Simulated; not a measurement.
# H7Ca4, a composed functional: a self-consistent calculation at fixed positions

Program: an electronic-structure code (development build), plane waves with its own PAW datasets. The cell is a crystal's, with a point defect. It was generated, and needn't be a real material.

## Input

Lengths are in Å, energies in eV and positions fractional. Keys for the starting density, mixing and convergence are left out.

```yaml
crystal:
  lattice:
    - [5.96749, 0.005805, 0.036688]
    - [0.003508, 3.572829, 0.031162]
    - [0.041958, 0.058966, 6.807559]
  atoms:
    - { symbol: H, position: [0.384988, 0.236355, 0.410354] }
    - { symbol: H, position: [0.146171, 0.756026, 0.930182] }
    - { symbol: H, position: [0.850888, 0.246513, 0.057146] }
    - { symbol: H, position: [0.603543, 0.797764, 0.557076] }
    - { symbol: Ca, position: [0.241478, 0.285336, 0.08791] }
    - { symbol: Ca, position: [0.234445, 0.817749, 0.649264] }
    - { symbol: Ca, position: [0.723688, 0.223499, 0.433358] }
    - { symbol: Ca, position: [0.797275, 0.702894, 0.920379] }
    - { symbol: H, position: [0.976689, 0.288008, 0.7027] }
    - { symbol: H, position: [0.52367, 0.850935, 0.180748] }
    - { symbol: H, position: [0.478161, 0.285799, 0.771989] }
kpoints:
  mp_grid: { grid: [3, 5, 3], shift: [0.5, 0.0, 0.5] }
magnetization:
  spin_polarized: false
scf:
  occupations: { method: fermi_dirac, width: 0.0267 }
  lower_state_search: "off"
hamiltonian:
  pseudopotentials: { kind: paw }
  xc: { exchange: r2scan, correlation: pbesol }
basis:
  ecutwfc: 500
```

## Result

- Free energy: -7418.6246 eV per cell, -674.4204 eV per atom (its zero depends on the PAW datasets)
- Energy extrapolated to zero smearing: -7418.6197 eV per cell
- Valence electrons: 47
- k-points at the start of the run: 23
- Spin: not polarised

Electrons near each atom are the smooth valence density's integral over a sphere (radii in Å: H 0.66, Ca 1.40). The spheres may overlap, only waves up to 11 Å⁻¹ are summed, and the values aren't ionic charges.

| Atom | Electrons |
|---|---|
| H 1 | 0.68 |
| H 2 | 0.76 |
| H 3 | 0.72 |
| H 4 | 0.72 |
| Ca 5 | 8.45 |
| Ca 6 | 8.49 |
| Ca 7 | 8.54 |
| Ca 8 | 8.55 |
| H 9 | 0.66 |
| H 10 | 0.63 |
| H 11 | 0.64 |

Long-wave Fourier components of the smooth valence density, as its integral over the cell times exp(-iG·r), in electrons:

| h k l | d, Å | Re | Im |
|---|---|---|---|
| 0 0 1 | 6.806 | 2.19 | 3.91 |
| 1 0 0 | 5.967 | 0.93 | -0.31 |
| 1 0 1 | 4.514 | 6.36 | 0.53 |
| 1 0 -1 | 4.460 | 2.76 | -5.14 |
| 0 1 0 | 3.572 | 0.95 | -1.61 |
| 0 0 2 | 3.403 | 8.70 | -2.15 |
| 0 1 1 | 3.186 | -16.5 | 3.16 |
| 0 1 -1 | 3.141 | 6.64 | 1.86 |
| 1 1 0 | 3.067 | -1.10 | 0.46 |
| 1 -1 0 | 3.063 | -1.37 | -3.63 |
| 2 0 0 | 2.984 | -18.8 | -0.12 |
| 1 0 2 | 2.972 | -16.1 | 5.79 |
| 1 0 -2 | 2.941 | 17.4 | 6.00 |
| 1 1 1 | 2.819 | -12.5 | 3.10 |

This state isn't known to be the ground state.
